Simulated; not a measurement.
# K2SeBr6Cl, PBE: a self-consistent calculation at fixed positions

Program: an electronic-structure code (development build), plane waves with its own PAW datasets. The cell is a crystal's, with a point defect. It was generated, and needn't be a real material.

## Input

Lengths are in Å, energies in eV and positions fractional. Keys for the starting density, mixing and convergence are left out.

```yaml
crystal:
  lattice:
    - [-0.01039, 5.312506, 5.378916]
    - [5.263072, -0.06236, 5.430885]
    - [5.217715, 5.319118, -0.017002]
  atoms:
    - { symbol: K, position: [0.282984, 0.23097, 0.246123] }
    - { symbol: K, position: [0.731879, 0.785621, 0.775173] }
    - { symbol: Se, position: [0.004712, 0.029848, 0.005277] }
    - { symbol: Br, position: [0.725787, 0.266836, 0.22115] }
    - { symbol: Br, position: [0.202234, 0.773279, 0.2788] }
    - { symbol: Br, position: [0.242153, 0.742646, 0.772981] }
    - { symbol: Br, position: [0.774445, 0.23026, 0.759564] }
    - { symbol: Br, position: [0.240644, 0.196788, 0.790183] }
    - { symbol: Br, position: [0.785795, 0.714745, 0.256879] }
    - { symbol: Cl, position: [0.526993, 0.526642, 0.459203] }
kpoints:
  mp_grid: { grid: [3, 3, 3], shift: [0.0, 0.0, 0.5] }
magnetization:
  spin_polarized: false
scf:
  occupations: { method: fermi_dirac, width: 0.0361 }
  lower_state_search: "off"
hamiltonian:
  pseudopotentials: { kind: paw }
  xc: pbe
basis:
  ecutwfc: 420
```

## Result

- Free energy: -26328.6099 eV per cell, -2632.8610 eV per atom (its zero depends on the PAW datasets)
- Energy extrapolated to zero smearing: -26328.6009 eV per cell
- Valence electrons: 83
- k-points at the start of the run: 14
- Spin: not polarised

Electrons near each atom are the smooth valence density's integral over a sphere (radii in Å: K 1.40, Se 1.40, Br 1.40, Cl 1.28). The spheres may overlap, only waves up to 11 Å⁻¹ are summed, and the values aren't ionic charges.

| Atom | Electrons |
|---|---|
| K 1 | 7.77 |
| K 2 | 7.78 |
| Se 3 | 15.12 |
| Br 4 | 6.10 |
| Br 5 | 6.08 |
| Br 6 | 6.02 |
| Br 7 | 6.07 |
| Br 8 | 6.22 |
| Br 9 | 6.03 |
| Cl 10 | 6.17 |

Long-wave Fourier components of the smooth valence density, as its integral over the cell times exp(-iG·r), in electrons:

| h k l | d, Å | Re | Im |
|---|---|---|---|
| 0 1 0 | 6.220 | 12.0 | -1.41 |
| 0 0 1 | 6.149 | 12.2 | -2.09 |
| 1 0 0 | 6.141 | 9.59 | 0.72 |
| 1 1 1 | 6.125 | 9.32 | -2.37 |
| 1 1 0 | 5.413 | 15.8 | -3.96 |
| 1 0 1 | 5.346 | 15.3 | 0.51 |
| 0 1 1 | 5.245 | 15.5 | -0.75 |
| 0 1 -1 | 3.828 | 20.6 | -8.07 |
| 2 1 1 | 3.780 | 19.7 | -5.30 |
| 1 2 1 | 3.779 | 19.0 | -12.2 |
| 1 -1 0 | 3.764 | 19.6 | -2.48 |
| 1 0 -1 | 3.755 | 19.5 | -1.23 |
| 1 1 2 | 3.725 | 19.6 | -5.44 |
| 1 2 0 | 3.272 | 3.21 | -3.10 |

This state isn't known to be the ground state.
